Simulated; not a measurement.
# Cd2Si2O8Cu4Zn6Mo2N8, r2SCAN: a self-consistent calculation at fixed positions

Program: an electronic-structure code (development build), plane waves with its own PAW datasets. The cell is a stack of two films. It was generated, and needn't be a real material.

## Input

Lengths are in Å, energies in eV and positions fractional. Keys for the starting density, mixing and convergence are left out.

```yaml
crystal:
  lattice:
    - [5.44999, 0.053588, -0.004308]
    - [-0.055787, -5.623242, -0.008831]
    - [-0.011183, 0.022018, 14.083485]
  atoms:
    - { symbol: Cd, position: [0.468282, 0.487729, 0.062688] }
    - { symbol: Cd, position: [0.960129, 0.087344, 0.302672] }
    - { symbol: Si, position: [0.491595, 0.982714, 0.184254] }
    - { symbol: Si, position: [0.003833, 0.583781, 0.427841] }
    - { symbol: O, position: [0.887285, 0.872636, 0.40987] }
    - { symbol: O, position: [0.398581, 0.700768, 0.164162] }
    - { symbol: Cu, position: [0.476805, 0.490386, 0.307896] }
    - { symbol: Cu, position: [0.964666, 0.086381, 0.055173] }
    - { symbol: O, position: [0.7765, 0.97677, 0.205678] }
    - { symbol: O, position: [0.273912, 0.582387, 0.447963] }
    - { symbol: Cu, position: [0.462119, 0.97712, 0.425473] }
    - { symbol: Cu, position: [0.967455, 0.580062, 0.184233] }
    - { symbol: O, position: [0.808834, 0.495692, 0.041516] }
    - { symbol: O, position: [0.331678, 0.073857, 0.281109] }
    - { symbol: O, position: [0.910985, 0.428609, 0.339087] }
    - { symbol: O, position: [0.409091, 0.144308, 0.090402] }
    - { symbol: Zn, position: [0.682946, 0.294297, 0.812074] }
    - { symbol: Zn, position: [0.203205, 0.607722, 0.809703] }
    - { symbol: Zn, position: [0.692297, 0.288634, 0.570662] }
    - { symbol: Zn, position: [0.202196, 0.600052, 0.574725] }
    - { symbol: Zn, position: [0.716411, 0.77606, 0.692267] }
    - { symbol: Zn, position: [0.217536, 0.139964, 0.934345] }
    - { symbol: Mo, position: [0.188531, 0.127864, 0.688987] }
    - { symbol: Mo, position: [0.705668, 0.792112, 0.935207] }
    - { symbol: "N", position: [0.051441, 0.280931, 0.575736] }
    - { symbol: "N", position: [0.560663, 0.611952, 0.572553] }
    - { symbol: "N", position: [0.057261, 0.297684, 0.814955] }
    - { symbol: "N", position: [0.565075, 0.601331, 0.809757] }
    - { symbol: "N", position: [0.13117, 0.746142, 0.69031] }
    - { symbol: "N", position: [0.643707, 0.15495, 0.932222] }
    - { symbol: "N", position: [0.630595, 0.122943, 0.694675] }
    - { symbol: "N", position: [0.125578, 0.772407, 0.931697] }
kpoints:
  mp_grid: { grid: [4, 3, 2], shift: [0.0, 0.0, 0.5] }
magnetization:
  spin_polarized: false
scf:
  occupations: { method: cold, width: 0.1204 }
  lower_state_search: "off"
hamiltonian:
  pseudopotentials: { kind: paw }
  xc: r2scan
basis:
  ecutwfc: 500
```

## Result

- Free energy: -81837.4482 eV per cell, -2557.4203 eV per atom (its zero depends on the PAW datasets)
- Energy extrapolated to zero smearing: -81837.4495 eV per cell
- Valence electrons: 312
- k-points at the start of the run: 12
- Spin: not polarised

Electrons near each atom are the smooth valence density's integral over a sphere (radii in Å: Cd 1.40, Si 1.40, O 0.95, Cu 1.40, Zn 1.40, Mo 1.40, N 1.02). The spheres may overlap, only waves up to 11 Å⁻¹ are summed, and the values aren't ionic charges.

| Atom | Electrons |
|---|---|
| Cd 1 | 19.53 |
| Cd 2 | 19.73 |
| Si 3 | 6.79 |
| Si 4 | 6.43 |
| O 5 | 5.73 |
| O 6 | 5.85 |
| Cu 7 | 17.98 |
| Cu 8 | 18.19 |
| O 9 | 5.99 |
| O 10 | 5.94 |
| Cu 11 | 17.97 |
| Cu 12 | 18.00 |
| O 13 | 5.62 |
| O 14 | 5.78 |
| O 15 | 5.85 |
| O 16 | 5.82 |
| Zn 17 | 12.31 |
| Zn 18 | 12.18 |
| Zn 19 | 11.67 |
| Zn 20 | 12.52 |
| Zn 21 | 11.46 |
| Zn 22 | 11.36 |
| Mo 23 | 12.41 |
| Mo 24 | 12.28 |
| N 25 | 4.84 |
| N 26 | 4.66 |
| N 27 | 4.82 |
| N 28 | 4.85 |
| N 29 | 4.85 |
| N 30 | 4.72 |
| N 31 | 4.77 |
| N 32 | 4.60 |

Long-wave Fourier components of the smooth valence density, as its integral over the cell times exp(-iG·r), in electrons:

| h k l | d, Å | Re | Im |
|---|---|---|---|
| 0 0 1 | 14.083 | 14.2 | -19.3 |
| 0 0 2 | 7.042 | -9.34 | -1.01 |
| 0 1 0 | 5.622 | -7.85 | -8.01 |
| 1 0 0 | 5.449 | -1.37 | 2.61 |
| 0 1 -1 | 5.227 | -3.27 | -4.86 |
| 0 1 1 | 5.216 | -3.03 | -8.20 |
| 1 0 -1 | 5.085 | 6.54 | 13.1 |
| 1 0 1 | 5.079 | 12.7 | 5.61 |
| 0 0 3 | 4.694 | 25.9 | -5.82 |
| 0 1 -2 | 4.401 | 6.55 | -22.2 |
| 0 1 2 | 4.387 | 10.4 | 16.9 |
| 1 0 -2 | 4.313 | -18.5 | 7.00 |
| 1 0 2 | 4.306 | -12.0 | -15.9 |
| 1 -1 0 | 3.952 | 16.6 | 15.7 |

This state isn't known to be the ground state.
